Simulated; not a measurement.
# SiAs, PBEsol: a self-consistent calculation at fixed positions

Program: an electronic-structure code (development build), plane waves with its own PAW datasets. The cell is a known structure type with other elements put in, at an estimated volume. It was generated, and needn't be a real material.

## Input

Lengths are in Å, energies in eV and positions fractional. Keys for the starting density, mixing and convergence are left out.

```yaml
crystal:
  lattice:
    - [0.0, 2.633454, 2.633454]
    - [2.633454, 0.0, 2.633454]
    - [2.633454, 2.633454, 0.0]
  atoms:
    - { symbol: Si, position: [0.0, 0.0, 0.0] }
    - { symbol: As, position: [0.5, 0.5, 0.5] }
kpoints:
  mp_grid: { grid: [6, 6, 6], shift: [0.0, 0.0, 0.0] }
magnetization:
  spin_polarized: false
scf:
  occupations: { method: fermi_dirac }
  lower_state_search: "off"
hamiltonian:
  pseudopotentials: { kind: paw }
  xc: pbesol
basis:
  ecutwfc: 420
```

## Result

- Free energy: -5434.3243 eV per cell, -2717.1621 eV per atom (its zero depends on the PAW datasets)
- Energy extrapolated to zero smearing: -5434.3117 eV per cell
- Valence electrons: 19
- k-points at the start of the run: 16
- Spin: not polarised

Electrons near each atom are the smooth valence density's integral over a sphere (radii in Å: Si 1.40, As 1.40). The spheres may overlap, only waves up to 11 Å⁻¹ are summed, and the values aren't ionic charges.

| Atom | Electrons |
|---|---|
| Si 1 | 3.18 |
| As 2 | 14.15 |

Long-wave Fourier components of the smooth valence density, as the integral over the cell of the density times exp(-iG·r), in electrons:

| h k l | d, Å | Re | Im |
|---|---|---|---|
| 0 0 1 | 3.041 | -9.07 | 0.00 |
| 0 1 0 | 3.041 | -9.07 | 0.00 |
| 1 0 0 | 3.041 | -9.07 | 0.00 |
| 1 1 1 | 3.041 | -9.07 | 0.00 |
| 0 1 1 | 2.634 | 9.76 | 0.00 |
| 1 0 1 | 2.634 | 9.76 | 0.00 |
| 1 1 0 | 2.634 | 9.76 | 0.00 |
| 0 1 -1 | 1.862 | 6.52 | 0.00 |
| 1 0 -1 | 1.862 | 6.52 | 0.00 |
| 1 1 2 | 1.862 | 6.52 | 0.00 |
| 1 2 1 | 1.862 | 6.52 | 0.00 |
| 1 -1 0 | 1.862 | 6.52 | 0.00 |
| 2 1 1 | 1.862 | 6.52 | 0.00 |
| 0 1 2 | 1.588 | -5.64 | 0.00 |

This state isn't known to be the ground state.
